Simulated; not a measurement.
# Hg4Ce2, PBE: a self-consistent calculation at fixed positions

Program: an electronic-structure code (development build), plane waves with its own PAW datasets. The cell is a known structure type with other elements put in, then strained and with its atoms displaced. It was generated, and needn't be a real material.

## Input

Lengths are in Å, energies in eV and positions fractional. Keys for the starting density, mixing and convergence are left out.

```yaml
crystal:
  lattice:
    - [-2.600405, 4.164523, 4.23801]
    - [5.181441, -0.023649, 0.011816]
    - [2.561906, 4.145714, -4.242877]
  atoms:
    - { symbol: Hg, position: [0.209834, 0.152982, 0.934284] }
    - { symbol: Hg, position: [0.600261, 0.178609, 0.286247] }
    - { symbol: Hg, position: [0.75513, 0.826516, 0.071464] }
    - { symbol: Hg, position: [0.388945, 0.884883, 0.669758] }
    - { symbol: Ce, position: [0.74702, 0.499634, 0.719799] }
    - { symbol: Ce, position: [0.22013, 0.446306, 0.278308] }
kpoints:
  mp_grid: { grid: [3, 4, 3], shift: [0.5, 0.0, 0.5] }
magnetization:
  spin_polarized: false
scf:
  occupations: { method: fermi_dirac, width: 0.0319 }
  lower_state_search: "off"
hamiltonian:
  pseudopotentials: { kind: paw }
  xc: pbe
basis:
  ecutwfc: 420
```

## Result

- Free energy: -68405.7079 eV per cell, -11400.9513 eV per atom (its zero depends on the PAW datasets)
- Energy extrapolated to zero smearing: -68405.6710 eV per cell
- Valence electrons: 104
- k-points at the start of the run: 19
- Spin: not polarised

Electrons near each atom are the smooth valence density's integral over a sphere (radii in Å: Hg 1.40, Ce 1.40). The spheres may overlap, only waves up to 11 Å⁻¹ are summed, and the values aren't ionic charges.

| Atom | Electrons |
|---|---|
| Hg 1 | 18.59 |
| Hg 2 | 18.65 |
| Hg 3 | 18.60 |
| Hg 4 | 18.63 |
| Ce 5 | 9.20 |
| Ce 6 | 9.20 |

Long-wave Fourier components of the smooth valence density, as its integral over the cell times exp(-iG·r), in electrons:

| h k l | d, Å | Re | Im |
|---|---|---|---|
| 0 0 1 | 5.943 | 16.3 | -2.32 |
| 1 0 0 | 5.936 | -21.3 | -0.25 |
| 0 1 0 | 4.432 | 21.1 | -5.25 |
| 1 -1 0 | 4.415 | 0.56 | -5.85 |
| 1 -1 -1 | 4.414 | 25.3 | 4.23 |
| 0 1 1 | 4.379 | -3.91 | 3.11 |
| 1 0 -1 | 4.246 | -4.35 | 1.17 |
| 1 0 1 | 4.155 | 29.2 | 4.59 |
| 0 1 -1 | 3.067 | 18.7 | -3.69 |
| 2 -1 -1 | 3.054 | -16.5 | -2.75 |
| 1 1 0 | 3.053 | -21.1 | -4.06 |
| 1 -1 1 | 3.044 | 36.7 | 1.15 |
| 1 -1 -2 | 3.043 | 24.0 | -0.18 |
| 2 -1 0 | 3.037 | 25.1 | 5.43 |

This state isn't known to be the ground state.
